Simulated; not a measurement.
# Mo2Ta2Ga2, PBE0: a self-consistent calculation at fixed positions

Program: an electronic-structure code (development build), plane waves with its own PAW datasets. The cell is a known structure type with other elements put in, at an estimated volume. It was generated, and needn't be a real material.

## Input

Lengths are in Å, energies in eV and positions fractional. Keys for the starting density, mixing and convergence are left out.

```yaml
crystal:
  lattice:
    - [3.305897, 0.0, 0.0]
    - [0.0, 3.305897, 0.0]
    - [0.0, 0.0, 8.369359]
  atoms:
    - { symbol: Mo, position: [0.0, 0.5, 0.9] }
    - { symbol: Mo, position: [0.5, 0.0, 0.1] }
    - { symbol: Ta, position: [0.0, 0.5, 0.335] }
    - { symbol: Ta, position: [0.5, 0.0, 0.665] }
    - { symbol: Ga, position: [0.0, 0.5, 0.617] }
    - { symbol: Ga, position: [0.5, 0.0, 0.383] }
kpoints:
  mp_grid: { grid: [4, 4, 1], shift: [0, 0, 0] }
magnetization:
  spin_polarized: false
scf:
  occupations: { method: fermi_dirac }
hamiltonian:
  pseudopotentials: { kind: paw }
  xc: pbe0
basis:
  ecutwfc: 420
```

## Result

The hybrid ran on the mesh above. Its free energy and density were then corrected to a 5×5×2 mesh, by adding the change that a PBE run showed between the two meshes.

- Free energy: -37336.2070 eV per cell, -6222.7012 eV per atom (its zero depends on the PAW datasets)
- Valence electrons: 80
- k-points at the start of the run: 6
- Spin: not polarised

Electrons near each atom are the smooth valence density's integral over a sphere (radii in Å: Mo 1.40, Ta 1.40, Ga 1.40). The spheres may overlap, only waves up to 11 Å⁻¹ are summed, and the values aren't ionic charges.

| Atom | Electrons |
|---|---|
| Mo 1 | 12.52 |
| Mo 2 | 12.52 |
| Ta 3 | 11.64 |
| Ta 4 | 11.64 |
| Ga 5 | 13.58 |
| Ga 6 | 13.58 |

Long-wave Fourier components of the smooth valence density, as its integral over the cell times exp(-iG·r), in electrons:

| h k l | d, Å | Re | Im |
|---|---|---|---|
| 0 0 1 | 8.369 | -9.43 | 0.00 |
| 0 0 2 | 4.185 | -0.24 | 0.00 |
| 0 1 1 | 3.075 | 0.00 | -10.0 |
| 0 1 -1 | 3.075 | 0.00 | 10.0 |
| 1 0 1 | 3.075 | 0.00 | 10.0 |
| 1 0 -1 | 3.075 | 0.00 | -10.0 |
| 0 0 3 | 2.790 | 18.0 | 0.00 |
| 0 1 2 | 2.594 | 0.00 | -5.01 |
| 0 1 -2 | 2.594 | 0.00 | 5.01 |
| 1 0 2 | 2.594 | 0.00 | 5.01 |
| 1 0 -2 | 2.594 | 0.00 | -5.01 |
| 1 1 0 | 2.338 | -35.8 | 0.00 |
| 1 -1 0 | 2.338 | -35.8 | 0.00 |
| 1 1 1 | 2.252 | 7.16 | 0.00 |

This state isn't known to be the ground state.
